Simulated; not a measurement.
# Ca4B4Mg4, a composed functional: a self-consistent calculation at fixed positions

Program: an electronic-structure code (development build), plane waves with its own PAW datasets. The cell is a known structure type with other elements put in, then strained and with its atoms displaced. It was generated, and needn't be a real material.

## Input

Lengths are in Å, energies in eV and positions fractional. Keys for the starting density, mixing and convergence are left out.

```yaml
crystal:
  lattice:
    - [6.984041, 0.009288, 0.04077]
    - [0.005501, 4.248863, -0.050443]
    - [0.045349, -0.09474, 7.606907]
  atoms:
    - { symbol: Ca, position: [0.044581, 0.213926, 0.702559] }
    - { symbol: Ca, position: [0.423135, 0.693844, 0.198404] }
    - { symbol: Ca, position: [0.509167, 0.294059, 0.819668] }
    - { symbol: Ca, position: [0.993579, 0.733322, 0.337236] }
    - { symbol: B, position: [0.280702, 0.259789, 0.390778] }
    - { symbol: B, position: [0.219538, 0.773983, 0.845402] }
    - { symbol: B, position: [0.811798, 0.269343, 0.099702] }
    - { symbol: B, position: [0.756551, 0.817476, 0.60965] }
    - { symbol: Mg, position: [0.137455, 0.253846, 0.052349] }
    - { symbol: Mg, position: [0.349538, 0.746218, 0.546767] }
    - { symbol: Mg, position: [0.636841, 0.277584, 0.475196] }
    - { symbol: Mg, position: [0.883146, 0.793896, 0.905444] }
kpoints:
  mp_grid: { grid: [3, 4, 3], shift: [0.5, 0.5, 0.0] }
magnetization:
  spin_polarized: false
scf:
  occupations: { method: fermi_dirac }
  lower_state_search: "off"
hamiltonian:
  pseudopotentials: { kind: paw }
  xc: { exchange: { b88: 0.78, rpbe: 0.22 }, correlation: pbesol }
basis:
  ecutwfc: 420
```

## Result

- Free energy: -15635.1945 eV per cell, -1302.9329 eV per atom (its zero depends on the PAW datasets)
- Energy extrapolated to zero smearing: -15635.0493 eV per cell
- Valence electrons: 92
- k-points at the start of the run: 18
- Spin: not polarised

Electrons near each atom are the smooth valence density's integral over a sphere (radii in Å: Ca 1.40, B 1.15, Mg 1.40). The spheres may overlap, only waves up to 11 Å⁻¹ are summed, and the values aren't ionic charges.

| Atom | Electrons |
|---|---|
| Ca 1 | 8.69 |
| Ca 2 | 8.56 |
| Ca 3 | 8.51 |
| Ca 4 | 8.52 |
| B 5 | 2.50 |
| B 6 | 2.51 |
| B 7 | 2.34 |
| B 8 | 2.45 |
| Mg 9 | 9.17 |
| Mg 10 | 9.20 |
| Mg 11 | 9.06 |
| Mg 12 | 9.14 |

Long-wave Fourier components of the smooth valence density, as its integral over the cell times exp(-iG·r), in electrons:

| h k l | d, Å | Re | Im |
|---|---|---|---|
| 0 0 1 | 7.605 | -2.74 | 4.70 |
| 1 0 0 | 6.984 | 3.26 | -7.05 |
| 1 0 1 | 5.174 | 6.84 | 0.23 |
| 1 0 -1 | 5.114 | 14.0 | -2.69 |
| 0 1 0 | 4.248 | -2.27 | -0.44 |
| 0 0 2 | 3.802 | 5.47 | 3.91 |
| 0 1 -1 | 3.748 | -7.21 | -8.62 |
| 0 1 1 | 3.671 | 9.06 | 1.31 |
| 1 1 0 | 3.634 | 9.27 | 3.83 |
| 1 -1 0 | 3.625 | 4.63 | -0.56 |
| 2 0 0 | 3.492 | 11.2 | 2.79 |
| 1 0 2 | 3.356 | -11.6 | 5.26 |
| 1 0 -2 | 3.323 | 8.12 | -0.99 |
| 1 -1 1 | 3.307 | 18.4 | 8.88 |

This state isn't known to be the ground state.
